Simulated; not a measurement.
# Rh4Si4, a composed functional: a self-consistent calculation at fixed positions

Program: an electronic-structure code (development build), plane waves with its own PAW datasets. The cell is strained, with displaced atoms. It was generated, and needn't be a real material.

## Input

Lengths are in Å, energies in eV and positions fractional. Keys for the starting density, mixing and convergence are left out.

```yaml
crystal:
  lattice:
    - [4.613972, -0.015946, -0.031577]
    - [-0.015876, 4.547287, -0.008516]
    - [2.146573, -0.016817, 4.929683]
  atoms:
    - { symbol: Rh, position: [0.199566, 0.842429, 0.098308] }
    - { symbol: Rh, position: [0.310552, 0.348565, 0.39405] }
    - { symbol: Rh, position: [0.788976, 0.151694, 0.892419] }
    - { symbol: Rh, position: [0.702522, 0.654411, 0.596764] }
    - { symbol: Si, position: [0.205392, 0.862581, 0.616649] }
    - { symbol: Si, position: [0.300483, 0.354149, 0.888921] }
    - { symbol: Si, position: [0.803307, 0.1221, 0.404255] }
    - { symbol: Si, position: [0.688741, 0.641542, 0.110454] }
kpoints:
  mp_grid: { grid: [3, 3, 2], shift: [0, 0, 0] }
magnetization:
  spin_polarized: false
scf:
  occupations: { method: gaussian, width: 0.0345 }
hamiltonian:
  pseudopotentials: { kind: paw }
  xc:
    exchange: hjs_pbesol
    correlation: pbesol
    exx: { coeff: 0.301, omega: 0.253 }
basis:
  ecutwfc: 420
```

## Result

The hybrid ran on the mesh above. Its free energy and density were then corrected to a 4×4×4 mesh, by adding the change that a PBEsol run showed between the two meshes.

- Free energy: -27964.9590 eV per cell, -3495.6199 eV per atom (its zero depends on the PAW datasets)
- Valence electrons: 84
- k-points at the start of the run: 10
- Spin: not polarised

Electrons near each atom are the smooth valence density's integral over a sphere (radii in Å: Rh 1.40, Si 1.40). The spheres may overlap, only waves up to 11 Å⁻¹ are summed, and the values aren't ionic charges.

| Atom | Electrons |
|---|---|
| Rh 1 | 16.77 |
| Rh 2 | 16.75 |
| Rh 3 | 16.75 |
| Rh 4 | 16.79 |
| Si 5 | 3.80 |
| Si 6 | 3.80 |
| Si 7 | 3.86 |
| Si 8 | 3.86 |

Long-wave Fourier components of the smooth valence density, as its integral over the cell times exp(-iG·r), in electrons:

| h k l | d, Å | Re | Im |
|---|---|---|---|
| 0 0 1 | 4.944 | -0.26 | 0.26 |
| 0 1 0 | 4.547 | 0.04 | 0.55 |
| 1 0 0 | 4.243 | -1.67 | 0.56 |
| 1 0 1 | 4.117 | -14.4 | -0.61 |
| 0 1 -1 | 3.353 | 18.1 | -0.92 |
| 0 1 1 | 3.341 | 18.9 | 1.10 |
| 1 -1 0 | 3.110 | 8.32 | -0.79 |
| 1 1 0 | 3.095 | 8.99 | 1.79 |
| 1 -1 1 | 3.064 | -31.7 | -1.25 |
| 1 1 1 | 3.040 | 30.1 | 0.52 |
| 1 0 -1 | 2.733 | 29.6 | -1.15 |
| 1 0 2 | 2.633 | -0.76 | -1.05 |
| 0 0 2 | 2.472 | 10.4 | 0.56 |
| 1 -1 -1 | 2.343 | -15.7 | 0.94 |

This state isn't known to be the ground state.
